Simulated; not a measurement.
# SHf, r2SCAN: a self-consistent calculation at fixed positions

Program: an electronic-structure code (development build), plane waves with its own PAW datasets. The cell is a known structure type with other elements put in, at an estimated volume, with no exact symmetry. It was generated, and needn't be a real material.

## Input

Lengths are in Å, energies in eV and positions fractional. Keys for the starting density, mixing and convergence are left out.

```yaml
crystal:
  lattice:
    - [-0.00721929, 2.70124734, 2.70229648]
    - [2.7038484, 0.00196143, 2.69311475]
    - [2.72208212, 2.71030035, -0.01627331]
  atoms:
    - { symbol: S, position: [0.999627, 0.022348, 0.003508] }
    - { symbol: Hf, position: [0.495389, 0.517554, 0.452054] }
kpoints:
  mp_grid: { grid: [6, 6, 6], shift: [0.0, 0.5, 0.5] }
magnetization:
  spin_polarized: false
scf:
  occupations: { method: fermi_dirac }
  lower_state_search: "off"
hamiltonian:
  pseudopotentials: { kind: paw }
  xc: r2scan
basis:
  ecutwfc: 500
```

## Result

- Free energy: -16641.0138 eV per cell, -8320.5069 eV per atom (its zero depends on the PAW datasets)
- Energy extrapolated to zero smearing: -16640.9876 eV per cell
- Valence electrons: 32
- k-points at the start of the run: 108
- Spin: not polarised

Electrons near each atom are the smooth valence density's integral over a sphere (radii in Å: S 1.32, Hf 1.40). The spheres may overlap, only waves up to 11 Å⁻¹ are summed, and the values aren't ionic charges.

| Atom | Electrons |
|---|---|
| S 1 | 5.57 |
| Hf 2 | 23.90 |

Long-wave Fourier components of the smooth valence density, as the integral over the cell of the density times exp(-iG·r), in electrons:

| h k l | d, Å | Re | Im |
|---|---|---|---|
| 0 0 1 | 3.145 | -14.2 | -5.43 |
| 1 0 0 | 3.131 | -15.0 | -0.52 |
| 1 1 1 | 3.120 | -14.6 | -4.40 |
| 0 1 0 | 3.117 | -14.9 | 1.56 |
| 0 1 1 | 2.716 | 18.0 | 2.74 |
| 1 1 0 | 2.706 | 18.2 | -1.60 |
| 1 0 1 | 2.705 | 17.4 | 5.20 |
| 1 0 -1 | 1.926 | 11.9 | -3.10 |
| 1 1 2 | 1.921 | 10.7 | 5.62 |
| 0 1 -1 | 1.915 | 11.2 | -4.68 |
| 1 -1 0 | 1.913 | 12.0 | 1.69 |
| 2 1 1 | 1.910 | 11.8 | 2.72 |
| 1 2 1 | 1.908 | 12.0 | 1.06 |
| 0 1 2 | 1.643 | -8.06 | -4.38 |

This state isn't known to be the ground state.
